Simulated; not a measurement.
# Pd3Ca3F3, r2SCAN: a self-consistent calculation at fixed positions

Program: an electronic-structure code (development build), plane waves with its own PAW datasets. The cell is a known structure type with other elements put in, at an estimated volume. It was generated, and needn't be a real material.

## Input

Lengths are in Å, energies in eV and positions fractional. Keys for the starting density, mixing and convergence are left out.

```yaml
crystal:
  lattice:
    - [6.965825, 0.0, 0.0]
    - [-3.482912, 6.032582, 0.0]
    - [0.0, 0.0, 3.447839]
  atoms:
    - { symbol: Pd, position: [0.3333, 0.6667, 0.0] }
    - { symbol: Pd, position: [0.6667, 0.3333, 0.0] }
    - { symbol: Ca, position: [0.605, 0.0, 0.5] }
    - { symbol: Ca, position: [0.395, 0.395, 0.5] }
    - { symbol: Ca, position: [0.0, 0.605, 0.5] }
    - { symbol: F, position: [0.26, 0.0, 0.0] }
    - { symbol: F, position: [0.74, 0.74, 0.0] }
    - { symbol: F, position: [0.0, 0.26, 0.0] }
    - { symbol: Pd, position: [0.0, 0.0, 0.5] }
kpoints:
  mp_grid: { grid: [3, 3, 5], shift: [0.0, 0.0, 0.5] }
magnetization:
  spin_polarized: false
scf:
  occupations: { method: fermi_dirac, width: 0.0159 }
  lower_state_search: "off"
hamiltonian:
  pseudopotentials: { kind: paw }
  xc: r2scan
total_charge: -2
basis:
  ecutwfc: 500
```

## Result

- Free energy: -28829.3330 eV per cell, -3203.2592 eV per atom (its zero depends on the PAW datasets)
- Energy extrapolated to zero smearing: -28829.3287 eV per cell
- Valence electrons: 107
- k-points at the start of the run: 12
- Spin: not polarised

Electrons near each atom are the smooth valence density's integral over a sphere (radii in Å: Pd 1.40, Ca 1.40, F 0.96). The spheres may overlap, only waves up to 11 Å⁻¹ are summed, and the values aren't ionic charges.

| Atom | Electrons |
|---|---|
| Pd 1 | 17.67 |
| Pd 2 | 17.67 |
| Ca 3 | 8.78 |
| Ca 4 | 8.78 |
| Ca 5 | 8.78 |
| F 6 | 6.71 |
| F 7 | 6.71 |
| F 8 | 6.71 |
| Pd 9 | 17.38 |

Long-wave Fourier components of the smooth valence density, as its integral over the cell times exp(-iG·r), in electrons:

| h k l | d, Å | Re | Im |
|---|---|---|---|
| 0 1 0 | 6.033 | 0.83 | 0.00 |
| 1 0 0 | 6.033 | 0.83 | 0.00 |
| 1 -1 0 | 6.033 | 0.81 | 0.00 |
| 1 1 0 | 3.483 | 24.5 | 1.48 |
| 1 -2 0 | 3.483 | 24.5 | 1.48 |
| 2 -1 0 | 3.483 | 24.5 | -1.48 |
| 0 0 1 | 3.448 | 11.6 | 0.00 |
| 0 2 0 | 3.016 | 3.03 | 0.00 |
| 2 0 0 | 3.016 | 3.03 | 0.00 |
| 2 -2 0 | 3.016 | 3.05 | 0.00 |
| 0 1 1 | 2.993 | -15.4 | 0.00 |
| 0 1 -1 | 2.993 | -15.4 | 0.00 |
| 1 0 1 | 2.993 | -15.4 | 0.00 |
| 1 0 -1 | 2.993 | -15.4 | 0.00 |

This state isn't known to be the ground state.
